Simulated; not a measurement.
# P8Mg4Si4Al, PBE: a self-consistent calculation at fixed positions

Program: an electronic-structure code (development build), plane waves with its own PAW datasets. The cell is a crystal's, with a point defect. It was generated, and needn't be a real material.

## Input

Lengths are in Å, energies in eV and positions fractional. Keys for the starting density, mixing and convergence are left out.

```yaml
crystal:
  lattice:
    - [-2.916273, 2.856345, 5.171665]
    - [5.861801, -0.062826, 0.052183]
    - [2.790621, 8.24682, -5.06027]
  atoms:
    - { symbol: P, position: [0.302645, 0.415568, 0.057239] }
    - { symbol: P, position: [0.811732, 0.399241, 0.566625] }
    - { symbol: P, position: [0.165062, 0.120662, 0.43117] }
    - { symbol: P, position: [0.700313, 0.119122, 0.943046] }
    - { symbol: P, position: [0.059074, 0.849982, 0.819262] }
    - { symbol: P, position: [0.555597, 0.854534, 0.305075] }
    - { symbol: P, position: [0.407792, 0.609367, 0.698927] }
    - { symbol: P, position: [0.965262, 0.639601, 0.203468] }
    - { symbol: Mg, position: [0.25416, 0.497389, 0.256492] }
    - { symbol: Mg, position: [0.743078, 0.513532, 0.752885] }
    - { symbol: Mg, position: [0.381343, 0.750146, 0.892618] }
    - { symbol: Mg, position: [0.878167, 0.748604, 0.373596] }
    - { symbol: Si, position: [0.008105, 0.010339, 0.001508] }
    - { symbol: Si, position: [0.514353, 0.019405, 0.504319] }
    - { symbol: Si, position: [0.15097, 0.269112, 0.628891] }
    - { symbol: Si, position: [0.611504, 0.253079, 0.109787] }
    - { symbol: Al, position: [0.186061, 0.810796, 0.623635] }
kpoints:
  mp_grid: { grid: [3, 4, 2], shift: [0.5, 0.0, 0.0] }
magnetization:
  spin_polarized: false
scf:
  occupations: { method: fermi_dirac }
  lower_state_search: "off"
hamiltonian:
  pseudopotentials: { kind: paw }
  xc: pbe
basis:
  ecutwfc: 420
```

## Result

- Free energy: -16819.1554 eV per cell, -989.3621 eV per atom (its zero depends on the PAW datasets)
- Energy extrapolated to zero smearing: -16819.0793 eV per cell
- Valence electrons: 99
- k-points at the start of the run: 14
- Spin: not polarised

Electrons near each atom are the smooth valence density's integral over a sphere (radii in Å: P 1.39, Mg 1.40, Si 1.40, Al 1.40). The spheres may overlap, only waves up to 11 Å⁻¹ are summed, and the values aren't ionic charges.

| Atom | Electrons |
|---|---|
| P 1 | 4.67 |
| P 2 | 4.65 |
| P 3 | 4.74 |
| P 4 | 4.71 |
| P 5 | 4.74 |
| P 6 | 4.51 |
| P 7 | 4.93 |
| P 8 | 4.54 |
| Mg 9 | 9.62 |
| Mg 10 | 9.40 |
| Mg 11 | 9.68 |
| Mg 12 | 9.61 |
| Si 13 | 3.23 |
| Si 14 | 3.28 |
| Si 15 | 3.35 |
| Si 16 | 3.08 |
| Al 17 | 2.75 |

Long-wave Fourier components of the smooth valence density, as its integral over the cell times exp(-iG·r), in electrons:

| h k l | d, Å | Re | Im |
|---|---|---|---|
| 0 0 1 | 9.700 | -0.49 | 1.01 |
| 1 0 0 | 5.907 | 1.07 | -3.10 |
| 1 0 -1 | 5.168 | -1.98 | 0.82 |
| 0 1 0 | 5.138 | -13.5 | 15.9 |
| 1 -1 0 | 5.062 | -0.31 | 0.06 |
| 1 -1 -1 | 5.059 | -13.8 | 15.0 |
| 0 1 1 | 5.013 | -0.17 | -0.39 |
| 1 0 1 | 4.931 | -13.5 | -11.3 |
| 0 0 2 | 4.850 | -10.9 | 12.1 |
| 0 1 -1 | 4.180 | 0.32 | 0.55 |
| 1 -1 1 | 4.075 | 1.18 | 2.58 |
| 1 -1 -2 | 4.069 | -1.53 | -0.44 |
| 0 1 2 | 3.985 | 1.20 | -1.30 |
| 1 0 -2 | 3.850 | 0.41 | -0.62 |

This state isn't known to be the ground state.
